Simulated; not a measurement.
# Mo4S8Sm4, PBE: a self-consistent calculation at fixed positions

Program: an electronic-structure code (development build), plane waves with its own PAW datasets. The cell is a known structure type with other elements put in, then strained and with its atoms displaced. It was generated, and needn't be a real material.

## Input

Lengths are in Å, energies in eV and positions fractional. Keys for the starting density, mixing and convergence are left out.

```yaml
crystal:
  lattice:
    - [6.418764, 0.003528, -0.002687]
    - [0.003875, 7.111999, -0.032409]
    - [-0.985503, -0.031123, 6.608637]
  atoms:
    - { symbol: Mo, position: [0.427685, 0.15623, 0.429357] }
    - { symbol: Mo, position: [0.571241, 0.657689, 0.050965] }
    - { symbol: Mo, position: [0.604293, 0.849951, 0.562574] }
    - { symbol: Mo, position: [0.418493, 0.341557, 0.92482] }
    - { symbol: S, position: [0.408018, 0.610233, 0.716998] }
    - { symbol: S, position: [0.590383, 0.122176, 0.771374] }
    - { symbol: S, position: [0.575229, 0.380931, 0.299822] }
    - { symbol: S, position: [0.398402, 0.875987, 0.219867] }
    - { symbol: S, position: [0.07758, 0.233999, 0.494888] }
    - { symbol: S, position: [0.937473, 0.742691, 0.010843] }
    - { symbol: S, position: [0.925709, 0.779428, 0.50304] }
    - { symbol: S, position: [0.066218, 0.270678, 0.005228] }
    - { symbol: Sm, position: [0.799785, 0.054023, 0.193775] }
    - { symbol: Sm, position: [0.200513, 0.539482, 0.294661] }
    - { symbol: Sm, position: [0.211751, 0.947571, 0.803189] }
    - { symbol: Sm, position: [0.805326, 0.442808, 0.691913] }
kpoints:
  mp_grid: { grid: [3, 3, 3], shift: [0.0, 0.5, 0.5] }
magnetization:
  spin_polarized: false
scf:
  occupations: { method: fermi_dirac }
  lower_state_search: "off"
hamiltonian:
  pseudopotentials: { kind: paw }
  xc: pbe
basis:
  ecutwfc: 420
```

## Result

- Free energy: -60017.2303 eV per cell, -3751.0769 eV per atom (its zero depends on the PAW datasets)
- Energy extrapolated to zero smearing: -60015.7756 eV per cell
- Valence electrons: 168
- k-points at the start of the run: 14
- Spin: not polarised

Electrons near each atom are the smooth valence density's integral over a sphere (radii in Å: Mo 1.40, S 1.32, Sm 1.40). The spheres may overlap, only waves up to 11 Å⁻¹ are summed, and the values aren't ionic charges.

| Atom | Electrons |
|---|---|
| Mo 1 | 13.17 |
| Mo 2 | 12.91 |
| Mo 3 | 12.97 |
| Mo 4 | 12.96 |
| S 5 | 5.70 |
| S 6 | 5.83 |
| S 7 | 5.83 |
| S 8 | 5.69 |
| S 9 | 5.51 |
| S 10 | 5.46 |
| S 11 | 5.59 |
| S 12 | 5.50 |
| Sm 13 | 13.81 |
| Sm 14 | 13.86 |
| Sm 15 | 13.81 |
| Sm 16 | 13.81 |

Long-wave Fourier components of the smooth valence density, as its integral over the cell times exp(-iG·r), in electrons:

| h k l | d, Å | Re | Im |
|---|---|---|---|
| 0 1 0 | 7.112 | 0.59 | -2.14 |
| 0 0 1 | 6.608 | -0.25 | 0.45 |
| 1 0 0 | 6.348 | -24.3 | -0.01 |
| 1 0 -1 | 4.959 | 1.06 | -1.83 |
| 0 1 -1 | 4.863 | -6.20 | 2.09 |
| 0 1 1 | 4.819 | -7.19 | 1.46 |
| 1 -1 0 | 4.737 | 4.01 | 1.84 |
| 1 1 0 | 4.735 | -4.51 | 2.87 |
| 1 0 1 | 4.273 | -1.28 | -4.27 |
| 1 1 -1 | 4.080 | -8.14 | -2.15 |
| 1 -1 -1 | 4.055 | -11.1 | 1.41 |
| 1 -1 1 | 3.673 | 41.8 | 1.29 |
| 1 1 1 | 3.653 | 44.2 | -1.68 |
| 0 2 0 | 3.556 | 6.65 | 3.09 |

This state isn't known to be the ground state.
